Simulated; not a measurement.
# Mn2O4, PBE +U: a self-consistent calculation at fixed positions

Program: an electronic-structure code (development build), plane waves with its own PAW datasets. The cell is a known structure type with other elements put in, at an estimated volume. It was generated, and needn't be a real material.

## Input

Lengths are in Å, energies in eV and positions fractional. Keys for the starting density, mixing and convergence are left out.

```yaml
crystal:
  lattice:
    - [4.699422, 0.0, 0.0]
    - [0.0, 4.699422, 0.0]
    - [0.0, 0.0, 2.939624]
  atoms:
    - { symbol: Mn, position: [0.0, 0.0, 0.0], spin: 4.5 }
    - { symbol: Mn, position: [0.5, 0.5, 0.5], spin: 4.5 }
    - { symbol: O, position: [0.2924, 0.2924, 0.0] }
    - { symbol: O, position: [0.2076, 0.7924, 0.5] }
    - { symbol: O, position: [0.7076, 0.7076, 0.0] }
    - { symbol: O, position: [0.7924, 0.2076, 0.5] }
kpoints:
  mp_grid: { grid: [4, 4, 6], shift: [0.0, 0.0, 0.5] }
magnetization:
  spin_polarized: true
scf:
  occupations: { method: fermi_dirac, width: 0.0192 }
hamiltonian:
  pseudopotentials: { kind: paw }
  xc: pbe
  hubbard:
    sites: [{ species: Mn, l: d, u_eff: 2.78 }]
    projectors: all-electron-ortho-atomic
basis:
  ecutwfc: 420
```

## Result

- Free energy: -10062.8889 eV per cell, -1677.1481 eV per atom (its zero depends on the PAW datasets)
- Energy extrapolated to zero smearing: -10062.8866 eV per cell
- Valence electrons: 54
- k-points at the start of the run: 18
- Spin: collinear
- Total spin moment of the cell: about 6.0 μB

Electrons near each atom are the smooth valence density's integral over a sphere (radii in Å: Mn 1.40, O 0.95). The spheres may overlap, only waves up to 11 Å⁻¹ are summed, and the values aren't ionic charges. The spin moments are the program's own, from other spheres that don't overlap.

| Atom | Electrons | Spin moment, μB |
|---|---|---|
| Mn 1 | 14.91 | 2.96 |
| Mn 2 | 14.91 | 2.96 |
| O 3 | 5.61 | -0.18 |
| O 4 | 5.61 | -0.18 |
| O 5 | 5.61 | -0.18 |
| O 6 | 5.61 | -0.18 |

Long-wave Fourier components of the smooth valence density, as its integral over the cell times exp(-iG·r), in electrons:

| h k l | d, Å | Re | Im |
|---|---|---|---|
| 1 1 0 | 3.323 | 22.6 | 0.00 |
| 1 -1 0 | 3.323 | 22.6 | 0.00 |
| 0 1 1 | 2.492 | 13.9 | 0.00 |
| 0 1 -1 | 2.492 | 13.9 | 0.00 |
| 1 0 1 | 2.492 | 13.9 | 0.00 |
| 1 0 -1 | 2.492 | 13.9 | 0.00 |
| 0 2 0 | 2.350 | 4.81 | 0.00 |
| 2 0 0 | 2.350 | 4.81 | 0.00 |
| 1 1 1 | 2.202 | -12.6 | 0.00 |
| 1 1 -1 | 2.202 | -12.6 | 0.00 |
| 1 -1 1 | 2.202 | 12.6 | 0.00 |
| 1 -1 -1 | 2.202 | 12.6 | 0.00 |
| 1 2 0 | 2.102 | 6.29 | 0.00 |
| 1 -2 0 | 2.102 | -6.29 | 0.00 |

This state isn't known to be the ground state.
